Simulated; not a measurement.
# Co10Gd2, PBE: a self-consistent calculation at fixed positions

Program: an electronic-structure code (development build), plane waves with its own PAW datasets. The cell matches entry 1524812 of the Crystallography Open Database, at 0.967 times its volume per atom.

## Input

Lengths are in Å, energies in eV and positions fractional. Keys for the starting density, mixing and convergence are left out.

```yaml
crystal:
  lattice:
    - [9.80848529, 0.0, 0.0]
    - [-2.45212132, 4.24720267, 0.0]
    - [0.0, 0.0, 3.94415804]
  atoms:
    - { symbol: Co, position: [0.25, 0.0, 0.5], spin: 3.0 }
    - { symbol: Co, position: [0.75, 0.0, 0.5], spin: 3.0 }
    - { symbol: Co, position: [0.25, 0.5, 0.5], spin: 3.0 }
    - { symbol: Co, position: [0.75, 0.5, 0.5], spin: 3.0 }
    - { symbol: Co, position: [0.0, 0.5, 0.5], spin: 3.0 }
    - { symbol: Co, position: [0.5, 0.5, 0.5], spin: 3.0 }
    - { symbol: Co, position: [0.16665, 0.6667, 0.0], spin: 3.0 }
    - { symbol: Co, position: [0.66665, 0.6667, 0.0], spin: 3.0 }
    - { symbol: Co, position: [0.3333, 0.3333, 0.0], spin: 3.0 }
    - { symbol: Co, position: [0.8333, 0.3333, 0.0], spin: 3.0 }
    - { symbol: Gd, position: [0.0, 0.0, 0.0], spin: 7.0 }
    - { symbol: Gd, position: [0.5, 0.0, 0.0], spin: 7.0 }
kpoints:
  mp_grid: { grid: [2, 4, 5], shift: [0.5, 0.0, 0.5] }
magnetization:
  spin_polarized: true
scf:
  occupations: { method: gaussian, width: 0.0419 }
hamiltonian:
  pseudopotentials: { kind: paw }
  xc: pbe
basis:
  ecutwfc: 420
```

## Result

- Free energy: -69927.1461 eV per cell, -5827.2622 eV per atom (its zero depends on the PAW datasets)
- Energy extrapolated to zero smearing: -69927.1396 eV per cell
- Valence electrons: 206
- k-points at the start of the run: 12
- Spin: collinear

Electrons near each atom are the smooth valence density's integral over a sphere (radii in Å: Co 1.39, Gd 1.40). The spheres may overlap, only waves up to 11 Å⁻¹ are summed, and the values aren't ionic charges. The spin moments are the program's own, from other spheres that don't overlap.

| Atom | Electrons | Spin moment, μB |
|---|---|---|
| Co 1 | 16.96 | -1.59 |
| Co 2 | 16.96 | -1.59 |
| Co 3 | 16.96 | -1.59 |
| Co 4 | 16.96 | -1.59 |
| Co 5 | 16.96 | -1.57 |
| Co 6 | 16.96 | -1.57 |
| Co 7 | 16.96 | -1.56 |
| Co 8 | 16.96 | -1.56 |
| Co 9 | 16.96 | -1.56 |
| Co 10 | 16.96 | -1.56 |
| Gd 11 | 15.87 | 7.11 |
| Gd 12 | 15.87 | 7.11 |

Long-wave Fourier components of the smooth valence density, as its integral over the cell times exp(-iG·r), in electrons:

| h k l | d, Å | Re | Im |
|---|---|---|---|
| 0 1 0 | 4.247 | -31.4 | 0.00 |
| 2 0 0 | 4.247 | -31.4 | -0.01 |
| 2 -1 0 | 4.247 | -31.4 | -0.01 |
| 0 0 1 | 3.944 | -2.73 | 0.00 |
| 0 1 1 | 2.890 | 20.2 | 0.00 |
| 0 1 -1 | 2.890 | 20.2 | 0.00 |
| 2 0 1 | 2.890 | 20.2 | -0.01 |
| 2 0 -1 | 2.890 | 20.2 | -0.01 |
| 2 -1 1 | 2.890 | 20.2 | -0.01 |
| 2 -1 -1 | 2.890 | 20.2 | -0.01 |
| 2 1 0 | 2.452 | 39.2 | 0.01 |
| 2 -2 0 | 2.452 | 39.2 | 0.01 |
| 4 -1 0 | 2.452 | 39.3 | 0.03 |
| 0 2 0 | 2.124 | 54.1 | 0.00 |

This state isn't known to be the ground state.
